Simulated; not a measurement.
# TlSc3B, r2SCAN: a self-consistent calculation at fixed positions

Program: an electronic-structure code (development build), plane waves with its own PAW datasets. The cell is strained, with displaced atoms. It was generated, and needn't be a real material.

## Input

Lengths are in Å, energies in eV and positions fractional. Keys for the starting density, mixing and convergence are left out.

```yaml
crystal:
  lattice:
    - [4.61267, -0.014973, -0.030661]
    - [-0.014973, 4.598144, -0.0295]
    - [-0.030661, -0.0295, 4.518322]
  atoms:
    - { symbol: Tl, position: [0.00739, 0.022981, 0.991783] }
    - { symbol: Sc, position: [0.986776, 0.498999, 0.509327] }
    - { symbol: Sc, position: [0.48493, 0.987773, 0.524966] }
    - { symbol: Sc, position: [0.504144, 0.496669, 0.002363] }
    - { symbol: B, position: [0.465237, 0.485733, 0.509528] }
kpoints:
  mp_grid: { grid: [4, 4, 4], shift: [0.5, 0.5, 0.5] }
magnetization:
  spin_polarized: false
scf:
  occupations: { method: cold, width: 0.0403 }
  lower_state_search: "off"
hamiltonian:
  pseudopotentials: { kind: paw }
  xc: r2scan
basis:
  ecutwfc: 500
```

## Result

- Free energy: -18038.9039 eV per cell, -3607.7808 eV per atom (its zero depends on the PAW datasets)
- Energy extrapolated to zero smearing: -18038.9030 eV per cell
- Valence electrons: 49
- k-points at the start of the run: 32
- Spin: not polarised

Electrons near each atom are the smooth valence density's integral over a sphere (radii in Å: Tl 1.40, Sc 1.40, B 1.15). The spheres may overlap, only waves up to 11 Å⁻¹ are summed, and the values aren't ionic charges.

| Atom | Electrons |
|---|---|
| Tl 1 | 11.48 |
| Sc 2 | 9.62 |
| Sc 3 | 9.62 |
| Sc 4 | 9.65 |
| B 5 | 3.05 |

Long-wave Fourier components of the smooth valence density, as its integral over the cell times exp(-iG·r), in electrons:

| h k l | d, Å | Re | Im |
|---|---|---|---|
| 1 0 0 | 4.612 | -0.90 | -0.88 |
| 0 1 0 | 4.598 | -1.07 | -1.21 |
| 0 0 1 | 4.518 | -0.84 | 2.32 |
| 1 -1 0 | 3.267 | 2.62 | 0.04 |
| 1 0 -1 | 3.249 | 2.39 | 0.55 |
| 1 1 0 | 3.245 | 2.55 | -2.66 |
| 0 1 -1 | 3.244 | 2.64 | -2.55 |
| 1 0 1 | 3.206 | 2.55 | 0.00 |
| 0 1 1 | 3.202 | 2.54 | -0.52 |
| 1 1 -1 | 2.659 | 21.2 | 0.83 |
| 1 -1 -1 | 2.648 | 21.4 | 1.58 |
| 1 -1 1 | 2.647 | 21.4 | -0.22 |
| 1 1 1 | 2.613 | 21.3 | -0.94 |
| 2 0 0 | 2.306 | 19.9 | 1.40 |

This state isn't known to be the ground state.
